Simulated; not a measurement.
# YIr2Si2, PBE: a self-consistent calculation at fixed positions

Program: an electronic-structure code (development build), plane waves with its own PAW datasets. The cell is strained, with displaced atoms. It was generated, and needn't be a real material.

## Input

Lengths are in Å, energies in eV and positions fractional. Keys for the starting density, mixing and convergence are left out.

```yaml
crystal:
  lattice:
    - [-0.08949, 4.053725, -0.038401]
    - [4.032149, -0.08949, -0.021027]
    - [1.997042, 2.029075, -4.99793]
  atoms:
    - { symbol: "Y", position: [0.016628, 0.00749, 0.024321] }
    - { symbol: Ir, position: [0.723734, 0.282123, 0.520533] }
    - { symbol: Ir, position: [0.250136, 0.769236, 0.473383] }
    - { symbol: Si, position: [0.292641, 0.395192, 0.216162] }
    - { symbol: Si, position: [0.591357, 0.621526, 0.72975] }
kpoints:
  mp_grid: { grid: [5, 5, 4], shift: [0.0, 0.0, 0.5] }
magnetization:
  spin_polarized: false
scf:
  occupations: { method: fermi_dirac }
  lower_state_search: "off"
hamiltonian:
  pseudopotentials: { kind: paw }
  xc: pbe
basis:
  ecutwfc: 420
```

## Result

- Free energy: -28994.3549 eV per cell, -5798.8710 eV per atom (its zero depends on the PAW datasets)
- Energy extrapolated to zero smearing: -28994.3261 eV per cell
- Valence electrons: 53
- k-points at the start of the run: 50
- Spin: not polarised

Electrons near each atom are the smooth valence density's integral over a sphere (radii in Å: Y 1.40, Ir 1.40, Si 1.40). The spheres may overlap, only waves up to 11 Å⁻¹ are summed, and the values aren't ionic charges.

| Atom | Electrons |
|---|---|
| Y 1 | 9.02 |
| Ir 2 | 16.48 |
| Ir 3 | 16.32 |
| Si 4 | 4.13 |
| Si 5 | 4.56 |

Long-wave Fourier components of the smooth valence density, as its integral over the cell times exp(-iG·r), in electrons:

| h k l | d, Å | Re | Im |
|---|---|---|---|
| 0 0 1 | 4.967 | -19.2 | -1.71 |
| 1 0 1 | 3.776 | 2.25 | -3.45 |
| 0 1 1 | 3.748 | 8.53 | -2.26 |
| 1 0 0 | 3.725 | 2.59 | -1.62 |
| 0 1 0 | 3.719 | 2.90 | -0.04 |
| 1 -1 0 | 2.922 | -11.9 | -4.15 |
| 1 1 1 | 2.795 | -12.3 | 0.61 |
| 1 0 2 | 2.588 | 8.05 | -0.87 |
| 0 1 2 | 2.572 | -0.66 | -0.53 |
| 0 1 -1 | 2.545 | 3.18 | 0.64 |
| 1 0 -1 | 2.540 | 8.93 | 0.61 |
| 1 -1 1 | 2.525 | 20.1 | 3.59 |
| 1 -1 -1 | 2.512 | 19.1 | 3.82 |
| 0 0 2 | 2.484 | 18.0 | -1.05 |

This state isn't known to be the ground state.
